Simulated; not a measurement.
# Pb4Fe2H2, PBEsol: a self-consistent calculation at fixed positions

Program: an electronic-structure code (development build), plane waves with its own PAW datasets. The cell is a known structure type with other elements put in, at an estimated volume. It was generated, and needn't be a real material.

## Input

Lengths are in Å, energies in eV and positions fractional. Keys for the starting density, mixing and convergence are left out.

```yaml
crystal:
  lattice:
    - [4.138534, 0.0, 0.0]
    - [2.069267, -8.397998, 0.0]
    - [0.0, 0.0, -5.200041]
  atoms:
    - { symbol: Pb, position: [0.074, 0.852, 0.718] }
    - { symbol: Pb, position: [0.926, 0.148, 0.218] }
    - { symbol: Pb, position: [0.294, 0.412, 0.736] }
    - { symbol: Pb, position: [0.706, 0.588, 0.236] }
    - { symbol: Fe, position: [0.678, 0.644, 0.75] }
    - { symbol: Fe, position: [0.322, 0.356, 0.25] }
    - { symbol: H, position: [0.523, 0.954, 0.542] }
    - { symbol: H, position: [0.477, 0.046, 0.042] }
kpoints:
  mp_grid: { grid: [5, 2, 4], shift: [0.5, 0.5, 0.0] }
magnetization:
  spin_polarized: false
scf:
  occupations: { method: gaussian, width: 0.0159 }
  lower_state_search: "off"
hamiltonian:
  pseudopotentials: { kind: paw }
  xc: pbesol
basis:
  ecutwfc: 420
```

## Result

- Free energy: -55941.4250 eV per cell, -6992.6781 eV per atom (its zero depends on the PAW datasets)
- Energy extrapolated to zero smearing: -55941.4241 eV per cell
- Valence electrons: 90
- k-points at the start of the run: 15
- Spin: not polarised

Electrons near each atom are the smooth valence density's integral over a sphere (radii in Å: Pb 1.40, Fe 1.40, H 0.66). The spheres may overlap, only waves up to 11 Å⁻¹ are summed, and the values aren't ionic charges.

| Atom | Electrons |
|---|---|
| Pb 1 | 11.96 |
| Pb 2 | 11.96 |
| Pb 3 | 12.07 |
| Pb 4 | 12.07 |
| Fe 5 | 15.56 |
| Fe 6 | 15.56 |
| H 7 | 0.49 |
| H 8 | 0.49 |

Long-wave Fourier components of the smooth valence density, as its integral over the cell times exp(-iG·r), in electrons:

| h k l | d, Å | Re | Im |
|---|---|---|---|
| 0 1 0 | 8.398 | -23.5 | 0.00 |
| 0 1 1 | 4.421 | -26.8 | -2.71 |
| 0 1 -1 | 4.421 | 26.8 | -2.71 |
| 0 2 0 | 4.199 | -1.66 | 0.00 |
| 1 0 0 | 4.018 | -1.33 | 0.00 |
| 1 1 0 | 4.018 | -1.33 | 0.00 |
| 1 2 0 | 3.328 | 37.4 | 0.00 |
| 1 -1 0 | 3.328 | 37.4 | 0.00 |
| 0 2 1 | 3.267 | -6.49 | -5.10 |
| 0 2 -1 | 3.267 | 6.49 | -5.10 |
| 1 0 1 | 3.180 | 0.77 | 2.57 |
| 1 0 -1 | 3.180 | -0.77 | 2.57 |
| 1 1 1 | 3.180 | -0.78 | -2.57 |
| 1 1 -1 | 3.180 | 0.78 | -2.57 |

This state isn't known to be the ground state.
